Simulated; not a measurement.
# Sb4Be2, PBEsol: a self-consistent calculation at fixed positions

Program: an electronic-structure code (development build), plane waves with its own PAW datasets. The cell is a known structure type with other elements put in, at an estimated volume, with no exact symmetry. It was generated, and needn't be a real material.

## Input

Lengths are in Å, energies in eV and positions fractional. Keys for the starting density, mixing and convergence are left out.

```yaml
crystal:
  lattice:
    - [-0.01825875, -0.05681786, 5.40189465]
    - [5.41454944, -0.05765506, -0.01834357]
    - [2.66254338, 5.0237665, -2.76344747]
  atoms:
    - { symbol: Sb, position: [0.145901, 0.127449, 0.217322] }
    - { symbol: Sb, position: [0.860827, 0.909686, 0.757698] }
    - { symbol: Sb, position: [0.387576, 0.363372, 0.724293] }
    - { symbol: Sb, position: [0.607461, 0.692824, 0.264346] }
    - { symbol: Be, position: [0.314674, 0.99273, 0.024865] }
    - { symbol: Be, position: [0.763638, 0.009895, 0.018902] }
kpoints:
  mp_grid: { grid: [4, 4, 4], shift: [0.0, 0.0, 0.5] }
magnetization:
  spin_polarized: false
scf:
  occupations: { method: fermi_dirac }
  lower_state_search: "off"
hamiltonian:
  pseudopotentials: { kind: paw }
  xc: pbesol
basis:
  ecutwfc: 420
```

## Result

- Free energy: -25806.4747 eV per cell, -4301.0791 eV per atom (its zero depends on the PAW datasets)
- Energy extrapolated to zero smearing: -25806.4239 eV per cell
- Valence electrons: 64
- k-points at the start of the run: 32
- Spin: not polarised

Electrons near each atom are the smooth valence density's integral over a sphere (radii in Å: Sb 1.40, Be 1.31). The spheres may overlap, only waves up to 11 Å⁻¹ are summed, and the values aren't ionic charges.

| Atom | Electrons |
|---|---|
| Sb 1 | 13.21 |
| Sb 2 | 13.06 |
| Sb 3 | 13.07 |
| Sb 4 | 13.37 |
| Be 5 | 3.34 |
| Be 6 | 2.79 |

Long-wave Fourier components of the smooth valence density, as its integral over the cell times exp(-iG·r), in electrons:

| h k l | d, Å | Re | Im |
|---|---|---|---|
| 0 0 1 | 5.022 | 2.69 | -0.31 |
| 0 1 0 | 4.809 | 8.94 | -0.02 |
| 1 0 -1 | 4.800 | 7.03 | -1.74 |
| 0 1 1 | 4.723 | 11.5 | -2.91 |
| 1 0 0 | 4.715 | -3.80 | -0.50 |
| 1 -1 -1 | 3.837 | -2.86 | -1.30 |
| 1 1 0 | 3.810 | -3.59 | 0.53 |
| 1 1 -1 | 3.080 | 35.0 | -7.38 |
| 1 -1 0 | 3.049 | 33.6 | 4.95 |
| 1 -1 -2 | 3.049 | -30.9 | -0.85 |
| 1 1 1 | 2.992 | -34.5 | 3.21 |
| 0 1 -1 | 2.875 | 0.28 | 0.63 |
| 1 0 -2 | 2.873 | 8.51 | 0.38 |
| 0 1 2 | 2.821 | -9.41 | -1.48 |

This state isn't known to be the ground state.
